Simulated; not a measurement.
# As4Cu2Ho2, PBE: a self-consistent calculation at fixed positions

Program: an electronic-structure code (development build), plane waves with its own PAW datasets. The cell is a crystal's, with a point defect. It was generated, and needn't be a real material.

## Input

Lengths are in Å, energies in eV and positions fractional. Keys for the starting density, mixing and convergence are left out.

```yaml
crystal:
  lattice:
    - [3.941524, 0.003168, 0.011993]
    - [0.003168, 3.962429, 0.000733]
    - [0.030421, 0.001859, 9.959228]
  atoms:
    - { symbol: As, position: [0.690675, 0.1847, 0.986226] }
    - { symbol: As, position: [0.241662, 0.768309, 0.004619] }
    - { symbol: As, position: [0.298203, 0.27191, 0.663175] }
    - { symbol: Cu, position: [0.726867, 0.784973, 0.340676] }
    - { symbol: Cu, position: [0.701101, 0.287083, 0.496371] }
    - { symbol: As, position: [0.286167, 0.718471, 0.494065] }
    - { symbol: Ho, position: [0.218728, 0.283485, 0.245698] }
    - { symbol: Ho, position: [0.733671, 0.796947, 0.749492] }
kpoints:
  mp_grid: { grid: [5, 5, 2], shift: [0.0, 0.0, 0.5] }
magnetization:
  spin_polarized: false
scf:
  occupations: { method: fermi_dirac }
  lower_state_search: "off"
hamiltonian:
  pseudopotentials: { kind: paw }
  xc: pbe
basis:
  ecutwfc: 420
```

## Result

- Free energy: -55311.6263 eV per cell, -6913.9533 eV per atom (its zero depends on the PAW datasets)
- Energy extrapolated to zero smearing: -55310.9543 eV per cell
- Valence electrons: 140
- k-points at the start of the run: 25
- Spin: not polarised

Electrons near each atom are the smooth valence density's integral over a sphere (radii in Å: As 1.40, Cu 1.40, Ho 1.40). The spheres may overlap, only waves up to 11 Å⁻¹ are summed, and the values aren't ionic charges.

| Atom | Electrons |
|---|---|
| As 1 | 14.04 |
| As 2 | 13.99 |
| As 3 | 14.31 |
| Cu 4 | 18.70 |
| Cu 5 | 18.82 |
| As 6 | 14.27 |
| Ho 7 | 18.92 |
| Ho 8 | 19.06 |

Long-wave Fourier components of the smooth valence density, as the integral over the cell of the density times exp(-iG·r), in electrons:

| h k l | d, Å | Re | Im |
|---|---|---|---|
| 0 0 1 | 9.959 | -21.1 | -3.41 |
| 0 0 2 | 4.979 | 7.02 | 6.38 |
| 0 1 0 | 3.962 | 3.23 | 0.47 |
| 1 0 0 | 3.942 | -15.6 | 8.35 |
| 0 1 1 | 3.682 | 4.70 | 6.23 |
| 0 1 -1 | 3.681 | 16.3 | -1.72 |
| 1 0 1 | 3.673 | -2.26 | -13.8 |
| 1 0 -1 | 3.657 | 16.0 | -2.45 |
| 0 0 3 | 3.320 | 19.8 | -1.96 |
| 0 1 2 | 3.101 | -22.7 | 0.15 |
| 0 1 -2 | 3.100 | 18.5 | -9.08 |
| 1 0 2 | 3.100 | -33.6 | 1.07 |
| 1 0 -2 | 3.081 | 15.9 | 1.89 |
| 1 1 0 | 2.797 | -8.24 | 14.8 |

This state isn't known to be the ground state. Spin polarisation was switched off, and a magnetic state may lie much lower.
